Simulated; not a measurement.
# Na2ZnPb, r2SCAN: a self-consistent calculation at fixed positions

Program: an electronic-structure code (development build), plane waves with its own PAW datasets. The cell is a known structure type with other elements put in, then strained and with its atoms displaced. It was generated, and needn't be a real material.

## Input

Lengths are in Å, energies in eV and positions fractional. Keys for the starting density, mixing and convergence are left out.

```yaml
crystal:
  lattice:
    - [0.030747, 3.47248, 3.399214]
    - [3.555127, -0.027066, 3.457027]
    - [3.516486, 3.491651, 0.011575]
  atoms:
    - { symbol: Na, position: [0.40474, 0.406687, 0.566205] }
    - { symbol: Zn, position: [0.736817, 0.753934, 0.73814] }
    - { symbol: Pb, position: [0.024278, 0.988329, 0.969433] }
    - { symbol: Na, position: [0.221912, 0.253245, 0.227327] }
kpoints:
  mp_grid: { grid: [5, 5, 5], shift: [0.0, 0.0, 0.0] }
magnetization:
  spin_polarized: false
scf:
  occupations: { method: tetrahedron }
  lower_state_search: "off"
hamiltonian:
  pseudopotentials: { kind: paw }
  xc: r2scan
basis:
  ecutwfc: 500
```

## Result

- Free energy: -18223.5258 eV per cell, -4555.8815 eV per atom (its zero depends on the PAW datasets)
- Valence electrons: 44
- k-points at the start of the run: 63
- Spin: not polarised

Electrons near each atom are the smooth valence density's integral over a sphere (radii in Å: Na 1.40, Zn 1.40, Pb 1.40). The spheres may overlap, only waves up to 11 Å⁻¹ are summed, and the values aren't ionic charges.

| Atom | Electrons |
|---|---|
| Na 1 | 8.42 |
| Zn 2 | 11.12 |
| Pb 3 | 12.21 |
| Na 4 | 8.38 |

Long-wave Fourier components of the smooth valence density, as its integral over the cell times exp(-iG·r), in electrons:

| h k l | d, Å | Re | Im |
|---|---|---|---|
| 0 1 0 | 4.065 | 3.76 | -0.98 |
| 1 1 1 | 4.022 | 3.52 | -6.63 |
| 0 0 1 | 4.005 | 3.13 | 7.22 |
| 1 0 0 | 3.975 | 4.04 | -3.17 |
| 0 1 1 | 3.520 | -0.73 | 2.18 |
| 1 0 1 | 3.495 | -0.07 | -2.01 |
| 1 1 0 | 3.422 | -4.80 | 4.17 |
| 1 -1 0 | 2.483 | 25.2 | 0.77 |
| 1 2 1 | 2.478 | 20.3 | 9.45 |
| 1 1 2 | 2.478 | 24.1 | 8.00 |
| 0 1 -1 | 2.462 | 22.4 | 2.66 |
| 1 0 -1 | 2.429 | 21.9 | 3.43 |
| 2 1 1 | 2.429 | 19.4 | 9.97 |
| 0 2 1 | 2.131 | -0.08 | -3.41 |

This state isn't known to be the ground state.
